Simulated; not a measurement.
# F6AuZn, PBE: a self-consistent calculation at fixed positions

Program: an electronic-structure code (development build), plane waves with its own PAW datasets. The cell is a known structure type with other elements put in, at an estimated volume, with no exact symmetry. It was generated, and needn't be a real material.

## Input

Lengths are in Å, energies in eV and positions fractional. Keys for the starting density, mixing and convergence are left out.

```yaml
crystal:
  lattice:
    - [2.40820355, 4.36146454, 0.01122222]
    - [-2.37141645, 4.34022586, 0.04860971]
    - [-0.04672889, -2.86871789, 4.47190949]
  atoms:
    - { symbol: F, position: [0.276891, 0.587062, 0.757398] }
    - { symbol: F, position: [0.902383, 0.232597, 0.763606] }
    - { symbol: F, position: [0.580869, 0.879585, 0.746626] }
    - { symbol: F, position: [0.723685, 0.435547, 0.252672] }
    - { symbol: F, position: [0.105691, 0.761616, 0.220125] }
    - { symbol: F, position: [0.427445, 0.056775, 0.200413] }
    - { symbol: Au, position: [0.978019, 0.055433, 0.050387] }
    - { symbol: Zn, position: [0.52655, 0.495926, 0.545582] }
kpoints:
  mp_grid: { grid: [5, 5, 4], shift: [0.0, 0.0, 0.5] }
magnetization:
  spin_polarized: false
scf:
  occupations: { method: fermi_dirac, width: 0.0378 }
  lower_state_search: "off"
hamiltonian:
  pseudopotentials: { kind: paw }
  xc: pbe
basis:
  ecutwfc: 420
```

## Result

- Free energy: -21309.7044 eV per cell, -2663.7130 eV per atom (its zero depends on the PAW datasets)
- Energy extrapolated to zero smearing: -21309.6920 eV per cell
- Valence electrons: 73
- k-points at the start of the run: 50
- Spin: not polarised

Electrons near each atom are the smooth valence density's integral over a sphere (radii in Å: F 0.96, Au 1.40, Zn 1.40). The spheres may overlap, only waves up to 11 Å⁻¹ are summed, and the values aren't ionic charges.

| Atom | Electrons |
|---|---|
| F 1 | 6.71 |
| F 2 | 6.81 |
| F 3 | 6.72 |
| F 4 | 6.82 |
| F 5 | 6.86 |
| F 6 | 6.68 |
| Au 7 | 18.97 |
| Zn 8 | 12.47 |

Long-wave Fourier components of the smooth valence density, as its integral over the cell times exp(-iG·r), in electrons:

| h k l | d, Å | Re | Im |
|---|---|---|---|
| 0 0 1 | 4.491 | 8.22 | -1.26 |
| 1 1 -1 | 4.123 | 3.93 | 0.12 |
| 0 1 0 | 4.010 | 4.11 | -2.07 |
| 1 0 0 | 4.006 | 1.28 | 3.46 |
| 1 1 0 | 3.678 | 25.1 | -6.63 |
| 1 0 -1 | 3.578 | 21.0 | 5.07 |
| 0 1 -1 | 3.516 | 22.8 | 2.79 |
| 0 1 1 | 2.648 | 17.0 | -8.62 |
| 1 1 -2 | 2.645 | 11.4 | 7.02 |
| 1 0 1 | 2.620 | 16.1 | -6.50 |
| 2 1 -1 | 2.489 | 6.77 | 2.53 |
| 1 2 -1 | 2.470 | -2.12 | -1.60 |
| 1 -1 0 | 2.389 | 3.02 | 3.95 |
| 1 1 1 | 2.305 | 0.68 | -0.52 |

This state isn't known to be the ground state.
